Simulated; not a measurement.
# Li4Ge8Ir4, a composed functional: a self-consistent calculation at fixed positions

Program: an electronic-structure code (development build), plane waves with its own PAW datasets. The cell is a known structure type with other elements put in, then strained and with its atoms displaced. It was generated, and needn't be a real material.

## Input

Lengths are in Å, energies in eV and positions fractional. Keys for the starting density, mixing and convergence are left out.

```yaml
crystal:
  lattice:
    - [-0.00403, 0.008142, 8.085611]
    - [3.914506, -0.000814, -0.001948]
    - [1.957744, 7.352691, -4.036414]
  atoms:
    - { symbol: Li, position: [0.383516, 0.365089, 0.284316] }
    - { symbol: Li, position: [0.11088, 0.631671, 0.722871] }
    - { symbol: Li, position: [0.595418, 0.660701, 0.70648] }
    - { symbol: Li, position: [0.90111, 0.344929, 0.296396] }
    - { symbol: Ge, position: [0.653569, 0.227279, 0.599003] }
    - { symbol: Ge, position: [0.058115, 0.812429, 0.417609] }
    - { symbol: Ge, position: [0.367925, 0.800818, 0.421345] }
    - { symbol: Ge, position: [0.96202, 0.208184, 0.604877] }
    - { symbol: Ge, position: [0.566172, 0.415007, 0.159788] }
    - { symbol: Ge, position: [0.424225, 0.559419, 0.85783] }
    - { symbol: Ir, position: [0.261338, 0.000471, 0.003633] }
    - { symbol: Ir, position: [0.734803, 0.974293, 4.6e-05] }
    - { symbol: Ge, position: [0.066058, 0.445196, 0.147842] }
    - { symbol: Ge, position: [0.927857, 0.558022, 0.845104] }
    - { symbol: Ir, position: [0.70691, 0.786219, 0.419224] }
    - { symbol: Ir, position: [0.27147, 0.226191, 0.562886] }
kpoints:
  mp_grid: { grid: [3, 5, 3], shift: [0.5, 0.0, 0.5] }
magnetization:
  spin_polarized: false
scf:
  occupations: { method: fermi_dirac, width: 0.0424 }
  lower_state_search: "off"
hamiltonian:
  pseudopotentials: { kind: paw }
  xc:
    exchange: { pbe: { weight: 1.0, kappa: 1.085, mu: 0.2151 } }
    correlation: pbe
basis:
  ecutwfc: 420
```

## Result

- Free energy: -82918.2123 eV per cell, -5182.3883 eV per atom (its zero depends on the PAW datasets)
- Energy extrapolated to zero smearing: -82918.1867 eV per cell
- Valence electrons: 192
- k-points at the start of the run: 23
- Spin: not polarised

Electrons near each atom are the smooth valence density's integral over a sphere (radii in Å: Li 1.40, Ge 1.40, Ir 1.40). The spheres may overlap, only waves up to 11 Å⁻¹ are summed, and the values aren't ionic charges.

| Atom | Electrons |
|---|---|
| Li 1 | 3.74 |
| Li 2 | 3.88 |
| Li 3 | 3.70 |
| Li 4 | 3.69 |
| Ge 5 | 13.15 |
| Ge 6 | 13.27 |
| Ge 7 | 13.24 |
| Ge 8 | 13.16 |
| Ge 9 | 13.08 |
| Ge 10 | 13.04 |
| Ir 11 | 15.66 |
| Ir 12 | 15.62 |
| Ge 13 | 12.98 |
| Ge 14 | 13.00 |
| Ir 15 | 15.99 |
| Ir 16 | 16.08 |

Long-wave Fourier components of the smooth valence density, as its integral over the cell times exp(-iG·r), in electrons:

| h k l | d, Å | Re | Im |
|---|---|---|---|
| 0 0 1 | 7.357 | -12.6 | 0.54 |
| 1 0 0 | 7.092 | -0.05 | -1.62 |
| 1 0 -1 | 7.080 | -1.71 | -2.27 |
| 1 0 1 | 4.197 | -5.65 | 4.37 |
| 1 0 -2 | 4.190 | -5.52 | -2.52 |
| 2 0 -1 | 4.043 | 20.0 | 4.62 |
| 0 1 0 | 3.783 | -4.57 | -0.47 |
| 0 1 1 | 3.783 | 0.28 | -0.66 |
| 0 0 2 | 3.679 | 34.3 | -0.53 |
| 2 0 0 | 3.546 | -2.35 | -3.63 |
| 2 0 -2 | 3.540 | -7.25 | 0.24 |
| 1 -1 -1 | 3.525 | 0.16 | 0.58 |
| 1 1 0 | 3.522 | -1.81 | -2.50 |
| 1 -1 0 | 3.180 | 0.21 | 1.69 |

This state isn't known to be the ground state.
